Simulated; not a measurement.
# Sb2Sr6H4, PBE: a self-consistent calculation at fixed positions

Program: an electronic-structure code (development build), plane waves with its own PAW datasets. The cell is a known structure type with other elements put in, at an estimated volume. It was generated, and needn't be a real material.

## Input

Lengths are in Å, energies in eV and positions fractional. Keys for the starting density, mixing and convergence are left out.

```yaml
crystal:
  lattice:
    - [4.681402, 6.004086, 0.0]
    - [4.681402, -6.004086, 0.0]
    - [0.0, 0.0, -5.512502]
  atoms:
    - { symbol: Sb, position: [0.69299, 0.30701, 0.75] }
    - { symbol: Sb, position: [0.30701, 0.69299, 0.25] }
    - { symbol: Sr, position: [0.1105, 0.8895, 0.75] }
    - { symbol: Sr, position: [0.8895, 0.1105, 0.25] }
    - { symbol: Sr, position: [0.59063, 0.81357, 0.75] }
    - { symbol: Sr, position: [0.40937, 0.18643, 0.25] }
    - { symbol: Sr, position: [0.81357, 0.59063, 0.25] }
    - { symbol: Sr, position: [0.18643, 0.40937, 0.75] }
    - { symbol: H, position: [0.149, 0.149, 0.0] }
    - { symbol: H, position: [0.851, 0.851, 0.5] }
    - { symbol: H, position: [0.851, 0.851, 0.0] }
    - { symbol: H, position: [0.149, 0.149, 0.5] }
kpoints:
  mp_grid: { grid: [3, 3, 3], shift: [0.5, 0.5, 0.0] }
magnetization:
  spin_polarized: false
scf:
  occupations: { method: fermi_dirac }
  lower_state_search: "off"
hamiltonian:
  pseudopotentials: { kind: paw }
  xc: pbe
total_charge: -1
basis:
  ecutwfc: 420
```

## Result

- Free energy: -34297.3623 eV per cell, -2858.1135 eV per atom (its zero depends on the PAW datasets)
- Energy extrapolated to zero smearing: -34297.2530 eV per cell
- Valence electrons: 95
- k-points at the start of the run: 8
- Spin: not polarised

Electrons near each atom are the smooth valence density's integral over a sphere (radii in Å: Sb 1.40, Sr 1.40, H 0.66). The spheres may overlap, only waves up to 11 Å⁻¹ are summed, and the values aren't ionic charges.

| Atom | Electrons |
|---|---|
| Sb 1 | 13.12 |
| Sb 2 | 13.12 |
| Sr 3 | 8.12 |
| Sr 4 | 8.12 |
| Sr 5 | 8.09 |
| Sr 6 | 8.09 |
| Sr 7 | 8.09 |
| Sr 8 | 8.09 |
| H 9 | 0.68 |
| H 10 | 0.68 |
| H 11 | 0.68 |
| H 12 | 0.68 |

Long-wave Fourier components of the smooth valence density, as its integral over the cell times exp(-iG·r), in electrons:

| h k l | d, Å | Re | Im |
|---|---|---|---|
| 1 0 0 | 7.384 | -1.83 | 0.00 |
| 0 1 0 | 7.384 | -1.83 | 0.00 |
| 1 -1 0 | 6.004 | -7.57 | 0.00 |
| 1 1 0 | 4.681 | 13.8 | 0.00 |
| 1 0 1 | 4.417 | -8.19 | 0.00 |
| 1 0 -1 | 4.417 | 8.19 | 0.00 |
| 0 1 1 | 4.417 | 8.19 | 0.00 |
| 0 1 -1 | 4.417 | -8.19 | 0.00 |
| 1 -1 1 | 4.061 | 2.35 | 0.00 |
| 1 -1 -1 | 4.061 | -2.35 | 0.00 |
| 2 0 0 | 3.692 | -17.8 | 0.00 |
| 0 2 0 | 3.692 | -17.8 | 0.00 |
| 2 -1 0 | 3.680 | 18.4 | 0.00 |
| 1 -2 0 | 3.680 | 18.4 | 0.00 |

This state isn't known to be the ground state.
